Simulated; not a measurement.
# C2H4Cl2F2Y4In2, a composed functional: a self-consistent calculation at fixed positions

Program: an electronic-structure code (development build), plane waves with its own PAW datasets. The cell is a stack of two films. It was generated, and needn't be a real material.

## Input

Lengths are in Å, energies in eV and positions fractional. Keys for the starting density, mixing and convergence are left out.

```yaml
crystal:
  lattice:
    - [9.708976, -0.010302, -0.074924]
    - [-0.552185, -6.541555, -0.061506]
    - [-0.042414, 0.052558, 5.488348]
  atoms:
    - { symbol: C, position: [0.742538, 0.486503, 0.10065] }
    - { symbol: C, position: [0.016758, 0.088855, 0.126188] }
    - { symbol: H, position: [0.630778, 0.427971, 0.109014] }
    - { symbol: H, position: [0.932726, 0.102615, 0.25011] }
    - { symbol: H, position: [0.819188, 0.499386, 0.23562] }
    - { symbol: H, position: [0.585324, 0.968189, 0.311015] }
    - { symbol: Cl, position: [0.376735, 0.617325, 0.266077] }
    - { symbol: Cl, position: [0.100332, 0.888537, 0.198225] }
    - { symbol: F, position: [0.409026, 0.23741, 0.305588] }
    - { symbol: F, position: [0.099034, 0.274081, 0.107255] }
    - { symbol: "Y", position: [0.777729, 0.440108, 0.654985] }
    - { symbol: "Y", position: [0.110173, 0.932328, 0.656761] }
    - { symbol: In, position: [0.766569, 0.927705, 0.652778] }
    - { symbol: In, position: [0.117039, 0.422905, 0.655186] }
    - { symbol: "Y", position: [0.44539, 0.678464, 0.674171] }
    - { symbol: "Y", position: [0.433529, 0.186237, 0.65852] }
kpoints:
  mp_grid: { grid: [2, 3, 4], shift: [0.0, 0.0, 0.5] }
magnetization:
  spin_polarized: false
scf:
  occupations: { method: fermi_dirac }
  lower_state_search: "off"
hamiltonian:
  pseudopotentials: { kind: paw }
  xc: { exchange: r2scan, correlation: pbe }
basis:
  ecutwfc: 500
```

## Result

- Free energy: -31011.4622 eV per cell, -1938.2164 eV per atom (its zero depends on the PAW datasets)
- Energy extrapolated to zero smearing: -31011.3409 eV per cell
- Valence electrons: 110
- k-points at the start of the run: 12
- Spin: not polarised

Electrons near each atom are the smooth valence density's integral over a sphere (radii in Å: C 1.06, H 0.66, Cl 1.28, F 0.96, Y 1.40, In 1.40). The spheres may overlap, only waves up to 11 Å⁻¹ are summed, and the values aren't ionic charges.

| Atom | Electrons |
|---|---|
| C 1 | 3.99 |
| C 2 | 4.59 |
| H 3 | 0.82 |
| H 4 | 0.89 |
| H 5 | 0.94 |
| H 6 | 0.52 |
| Cl 7 | 6.33 |
| Cl 8 | 6.64 |
| F 9 | 6.76 |
| F 10 | 6.84 |
| Y 11 | 8.72 |
| Y 12 | 8.78 |
| In 13 | 11.34 |
| In 14 | 11.39 |
| Y 15 | 8.89 |
| Y 16 | 8.98 |

Long-wave Fourier components of the smooth valence density, as its integral over the cell times exp(-iG·r), in electrons:

| h k l | d, Å | Re | Im |
|---|---|---|---|
| 1 0 0 | 9.674 | 4.84 | -10.1 |
| 0 1 0 | 6.541 | -1.51 | -8.27 |
| 1 -1 0 | 5.641 | 12.6 | 2.76 |
| 0 0 1 | 5.487 | -20.4 | 17.3 |
| 1 1 0 | 5.221 | 1.37 | -2.85 |
| 2 0 0 | 4.837 | 2.64 | -3.38 |
| 1 0 -1 | 4.808 | 16.5 | -0.39 |
| 1 0 1 | 4.738 | -0.41 | 0.94 |
| 0 1 -1 | 4.245 | 4.13 | -2.66 |
| 0 1 1 | 4.164 | -6.52 | -3.46 |
| 2 -1 0 | 4.054 | 6.83 | 1.71 |
| 1 -1 1 | 3.947 | -3.75 | -5.87 |
| 1 -1 -1 | 3.920 | 8.58 | 4.96 |
| 1 1 -1 | 3.830 | 7.65 | -2.94 |

This state isn't known to be the ground state.
